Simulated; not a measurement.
# Li2Co2F8, r2SCAN: a self-consistent calculation at fixed positions

Program: an electronic-structure code (development build), plane waves with its own PAW datasets. The cell matches entry 1000260 of the Crystallography Open Database, at 0.970 times its volume per atom.

## Input

Lengths are in Å, energies in eV and positions fractional. Keys for the starting density, mixing and convergence are left out.

```yaml
crystal:
  lattice:
    - [5.38074202, 0.0, 0.0]
    - [0.0, 4.60591279, 0.0]
    - [-2.24056022, 0.0, 5.00486026]
  atoms:
    - { symbol: Li, position: [0.5, 0.5, 0.0] }
    - { symbol: Li, position: [0.5, 0.0, 0.5] }
    - { symbol: Co, position: [0.0, 0.0, 0.0] }
    - { symbol: Co, position: [0.0, 0.5, 0.5] }
    - { symbol: F, position: [0.8532, 0.7948, 0.6684] }
    - { symbol: F, position: [0.1468, 0.2948, 0.8316] }
    - { symbol: F, position: [0.1468, 0.2052, 0.3316] }
    - { symbol: F, position: [0.8532, 0.7052, 0.1684] }
    - { symbol: F, position: [0.3246, 0.6853, 0.6213] }
    - { symbol: F, position: [0.6754, 0.1853, 0.8787] }
    - { symbol: F, position: [0.6754, 0.3147, 0.3787] }
    - { symbol: F, position: [0.3246, 0.8147, 0.1213] }
kpoints:
  mp_grid: { grid: [4, 4, 4], shift: [0.0, 0.0, 0.0] }
magnetization:
  spin_polarized: false
scf:
  occupations: { method: fermi_dirac, width: 0.0498 }
  lower_state_search: "off"
hamiltonian:
  pseudopotentials: { kind: paw }
  xc: r2scan
basis:
  ecutwfc: 500
```

## Result

- Free energy: -17157.4962 eV per cell, -1429.7913 eV per atom (its zero depends on the PAW datasets)
- Energy extrapolated to zero smearing: -17157.4962 eV per cell
- Valence electrons: 96
- k-points at the start of the run: 30
- Spin: not polarised

Electrons near each atom are the smooth valence density's integral over a sphere (radii in Å: Li 1.40, Co 1.39, F 0.96). The spheres may overlap, only waves up to 11 Å⁻¹ are summed, and the values aren't ionic charges.

| Atom | Electrons |
|---|---|
| Li 1 | 3.46 |
| Li 2 | 3.46 |
| Co 3 | 17.51 |
| Co 4 | 17.51 |
| F 5 | 6.72 |
| F 6 | 6.72 |
| F 7 | 6.72 |
| F 8 | 6.72 |
| F 9 | 6.75 |
| F 10 | 6.75 |
| F 11 | 6.75 |
| F 12 | 6.75 |

Long-wave Fourier components of the smooth valence density, as its integral over the cell times exp(-iG·r), in electrons:

| h k l | d, Å | Re | Im |
|---|---|---|---|
| 1 0 0 | 4.911 | 28.4 | 0.00 |
| 0 1 1 | 3.389 | 25.6 | 0.00 |
| 0 1 -1 | 3.389 | 25.6 | 0.00 |
| 1 1 0 | 3.360 | 1.53 | 0.00 |
| 1 -1 0 | 3.360 | -1.53 | 0.00 |
| 1 1 -1 | 3.240 | 34.3 | 0.00 |
| 1 -1 -1 | 3.240 | 34.3 | 0.00 |
| 1 0 -2 | 2.725 | 17.5 | 0.00 |
| 0 0 2 | 2.502 | 16.6 | 0.00 |
| 1 1 1 | 2.486 | 13.0 | 0.00 |
| 1 -1 1 | 2.486 | 13.0 | 0.00 |
| 2 0 0 | 2.455 | 8.65 | 0.00 |
| 1 1 -2 | 2.345 | 6.64 | 0.00 |
| 1 -1 -2 | 2.345 | -6.64 | 0.00 |

This state isn't known to be the ground state.
